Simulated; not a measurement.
# CoO4, r2SCAN: a self-consistent calculation at fixed positions

Program: an electronic-structure code (development build), plane waves with its own PAW datasets. The system is an isolated atom, molecule or cluster in a periodic box.

## Input

Lengths are in Å, energies in eV and positions fractional. Keys for the starting density, mixing and convergence are left out.

```yaml
crystal:
  lattice:
    - [9.582124, 0.0, 0.0]
    - [0.0, 9.582124, 0.0]
    - [0.0, 0.0, 9.582124]
  atoms:
    - { symbol: Co, position: [0.5, 0.5, 0.5] }
    - { symbol: O, position: [0.59774292, 0.59774292, 0.59774292] }
    - { symbol: O, position: [0.59774292, 0.40225708, 0.40225708] }
    - { symbol: O, position: [0.40225708, 0.59774292, 0.40225708] }
    - { symbol: O, position: [0.40225708, 0.40225708, 0.59774292] }
kpoints:
  mp_grid: { grid: [1, 1, 1], shift: [0.0, 0.0, 0.0] }
magnetization:
  spin_polarized: false
scf:
  occupations: { method: methfessel_paxton, width: 0.0141 }
  lower_state_search: "off"
hamiltonian:
  pseudopotentials: { kind: paw }
  xc: r2scan
basis:
  ecutwfc: 500
```

## Result

- Free energy: -7393.3062 eV per cell, -1478.6612 eV per atom (its zero depends on the PAW datasets)
- Energy extrapolated to zero smearing: -7393.3047 eV per cell
- Valence electrons: 41
- k-points at the start of the run: 1
- Spin: not polarised

Electrons near each atom are the smooth valence density's integral over a sphere (radii in Å: Co 1.39, O 0.95). The spheres may overlap, only waves up to 11 Å⁻¹ are summed, and the values aren't ionic charges.

| Atom | Electrons |
|---|---|
| Co 1 | 19.99 |
| O 2 | 5.50 |
| O 3 | 5.50 |
| O 4 | 5.50 |
| O 5 | 5.50 |

Long-wave Fourier components of the smooth valence density, as its integral over the cell times exp(-iG·r), in electrons:

| h k l | d, Å | Re | Im |
|---|---|---|---|
| 0 0 1 | 9.582 | -35.2 | 0.00 |
| 0 1 0 | 9.582 | -35.2 | 0.00 |
| 1 0 0 | 9.582 | -35.2 | 0.00 |
| 0 1 1 | 6.776 | 30.6 | 0.00 |
| 0 1 -1 | 6.776 | 30.6 | 0.00 |
| 1 0 1 | 6.776 | 30.6 | 0.00 |
| 1 0 -1 | 6.776 | 30.6 | 0.00 |
| 1 1 0 | 6.776 | 30.6 | 0.00 |
| 1 -1 0 | 6.776 | 30.6 | 0.00 |
| 1 1 1 | 5.532 | -26.9 | -4.21 |
| 1 1 -1 | 5.532 | -26.9 | 4.21 |
| 1 -1 1 | 5.532 | -26.9 | 4.21 |
| 1 -1 -1 | 5.532 | -26.9 | -4.21 |
| 0 0 2 | 4.791 | 21.6 | 0.00 |

This state isn't known to be the ground state.
